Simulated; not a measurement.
# F8Li4Cs4, PBE: a self-consistent calculation at fixed positions

Program: an electronic-structure code (development build), plane waves with its own PAW datasets. The cell matches entry 4343820 of the Crystallography Open Database, at 0.990 times its volume per atom.

## Input

Lengths are in Å, energies in eV and positions fractional. Keys for the starting density, mixing and convergence are left out.

```yaml
crystal:
  lattice:
    - [5.989471, 0.0, 0.0]
    - [2.994735, -5.80012, 0.0]
    - [0.115245, 0.0, -8.151241]
  atoms:
    - { symbol: F, position: [0.663, 0.674, 0.75] }
    - { symbol: F, position: [0.337, 0.326, 0.25] }
    - { symbol: Li, position: [0.459, 0.582, 0.638] }
    - { symbol: Li, position: [0.959, 0.582, 0.862] }
    - { symbol: Li, position: [0.541, 0.418, 0.362] }
    - { symbol: Li, position: [0.041, 0.418, 0.138] }
    - { symbol: Cs, position: [0.6617, 0.1822, 0.9275] }
    - { symbol: Cs, position: [0.1561, 0.1822, 0.5725] }
    - { symbol: Cs, position: [0.3383, 0.8178, 0.0725] }
    - { symbol: Cs, position: [0.8439, 0.8178, 0.4275] }
    - { symbol: F, position: [0.151, 0.698, 0.75] }
    - { symbol: F, position: [0.849, 0.302, 0.25] }
    - { symbol: F, position: [0.601, 0.286, 0.577] }
    - { symbol: F, position: [0.113, 0.286, 0.923] }
    - { symbol: F, position: [0.399, 0.714, 0.423] }
    - { symbol: F, position: [0.887, 0.714, 0.077] }
kpoints:
  mp_grid: { grid: [4, 3, 3], shift: [0.0, 0.0, 0.5] }
magnetization:
  spin_polarized: false
scf:
  occupations: { method: fermi_dirac }
  lower_state_search: "off"
hamiltonian:
  pseudopotentials: { kind: paw }
  xc: pbe
basis:
  ecutwfc: 420
```

## Result

- Free energy: -29991.1580 eV per cell, -1874.4474 eV per atom (its zero depends on the PAW datasets)
- Energy extrapolated to zero smearing: -29991.1580 eV per cell
- Valence electrons: 104
- k-points at the start of the run: 19
- Spin: not polarised

Electrons near each atom are the smooth valence density's integral over a sphere (radii in Å: F 0.96, Li 1.40, Cs 1.40). The spheres may overlap, only waves up to 11 Å⁻¹ are summed, and the values aren't ionic charges.

| Atom | Electrons |
|---|---|
| F 1 | 6.71 |
| F 2 | 6.71 |
| Li 3 | 4.30 |
| Li 4 | 4.30 |
| Li 5 | 4.30 |
| Li 6 | 4.30 |
| Cs 7 | 6.70 |
| Cs 8 | 6.70 |
| Cs 9 | 6.70 |
| Cs 10 | 6.70 |
| F 11 | 6.70 |
| F 12 | 6.70 |
| F 13 | 6.72 |
| F 14 | 6.72 |
| F 15 | 6.72 |
| F 16 | 6.72 |

Long-wave Fourier components of the smooth valence density, as its integral over the cell times exp(-iG·r), in electrons:

| h k l | d, Å | Re | Im |
|---|---|---|---|
| 0 1 0 | 5.800 | -14.5 | 0.00 |
| 1 0 0 | 5.322 | 0.58 | 0.00 |
| 1 1 0 | 5.322 | 0.58 | 0.00 |
| 0 1 1 | 4.726 | -6.75 | 0.00 |
| 0 1 -1 | 4.726 | 6.75 | 0.00 |
| 1 0 1 | 4.482 | 13.0 | 0.00 |
| 1 1 1 | 4.482 | -13.0 | 0.00 |
| 1 0 -1 | 4.431 | 13.5 | 0.00 |
| 1 1 -1 | 4.431 | -13.5 | 0.00 |
| 0 0 2 | 4.076 | -0.64 | 0.00 |
| 0 1 2 | 3.335 | 11.0 | 0.00 |
| 0 1 -2 | 3.335 | 11.0 | 0.00 |
| 1 0 2 | 3.256 | -0.23 | 0.00 |
| 1 1 2 | 3.256 | -0.23 | 0.00 |

This state isn't known to be the ground state.
